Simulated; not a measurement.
# F6BrCs2Na, PBEsol: a self-consistent calculation at fixed positions

Program: an electronic-structure code (development build), plane waves with its own PAW datasets. The cell is a known structure type with other elements put in, at an estimated volume. It was generated, and needn't be a real material.

## Input

Lengths are in Å, energies in eV and positions fractional. Keys for the starting density, mixing and convergence are left out.

```yaml
crystal:
  lattice:
    - [0.0, 4.591383, 4.591383]
    - [4.591383, 0.0, 4.591383]
    - [4.591383, 4.591383, 0.0]
  atoms:
    - { symbol: F, position: [0.75, 0.25, 0.25] }
    - { symbol: F, position: [0.25, 0.75, 0.25] }
    - { symbol: F, position: [0.25, 0.75, 0.75] }
    - { symbol: F, position: [0.75, 0.25, 0.75] }
    - { symbol: F, position: [0.25, 0.25, 0.75] }
    - { symbol: F, position: [0.75, 0.75, 0.25] }
    - { symbol: Br, position: [0.0, 0.0, 0.0] }
    - { symbol: Cs, position: [0.25, 0.25, 0.25] }
    - { symbol: Cs, position: [0.75, 0.75, 0.75] }
    - { symbol: Na, position: [0.5, 0.5, 0.5] }
kpoints:
  mp_grid: { grid: [4, 4, 4], shift: [0.0, 0.0, 0.0] }
magnetization:
  spin_polarized: false
scf:
  occupations: { method: methfessel_paxton, width: 0.0385 }
  lower_state_search: "off"
hamiltonian:
  pseudopotentials: { kind: paw }
  xc: pbesol
basis:
  ecutwfc: 420
```

## Result

- Free energy: -20187.9270 eV per cell, -2018.7927 eV per atom (its zero depends on the PAW datasets)
- Energy extrapolated to zero smearing: -20187.9266 eV per cell
- Valence electrons: 76
- k-points at the start of the run: 8
- Spin: not polarised

Electrons near each atom are the smooth valence density's integral over a sphere (radii in Å: F 0.96, Br 1.40, Cs 1.40, Na 1.40). The spheres may overlap, only waves up to 11 Å⁻¹ are summed, and the values aren't ionic charges.

| Atom | Electrons |
|---|---|
| F 1 | 6.57 |
| F 2 | 6.57 |
| F 3 | 6.57 |
| F 4 | 6.57 |
| F 5 | 6.57 |
| F 6 | 6.57 |
| Br 7 | 5.57 |
| Cs 8 | 6.68 |
| Cs 9 | 6.68 |
| Na 10 | 8.41 |

Long-wave Fourier components of the smooth valence density, as its integral over the cell times exp(-iG·r), in electrons:

| h k l | d, Å | Re | Im |
|---|---|---|---|
| 0 1 0 | 5.302 | -2.97 | 0.00 |
| 1 0 0 | 5.302 | -2.97 | 0.00 |
| 1 1 1 | 5.302 | -2.97 | 0.00 |
| 0 0 1 | 5.302 | -2.97 | 0.00 |
| 0 1 1 | 4.591 | 14.0 | 0.00 |
| 1 0 1 | 4.591 | 14.0 | 0.00 |
| 1 1 0 | 4.591 | 14.0 | 0.00 |
| 1 2 1 | 3.247 | 5.34 | 0.00 |
| 1 -1 0 | 3.247 | 5.34 | 0.00 |
| 2 1 1 | 3.247 | 5.34 | 0.00 |
| 0 1 -1 | 3.247 | 5.34 | 0.00 |
| 1 0 -1 | 3.247 | 5.34 | 0.00 |
| 1 1 2 | 3.247 | 5.34 | 0.00 |
| 0 2 1 | 2.769 | -4.23 | 0.00 |

This state isn't known to be the ground state.
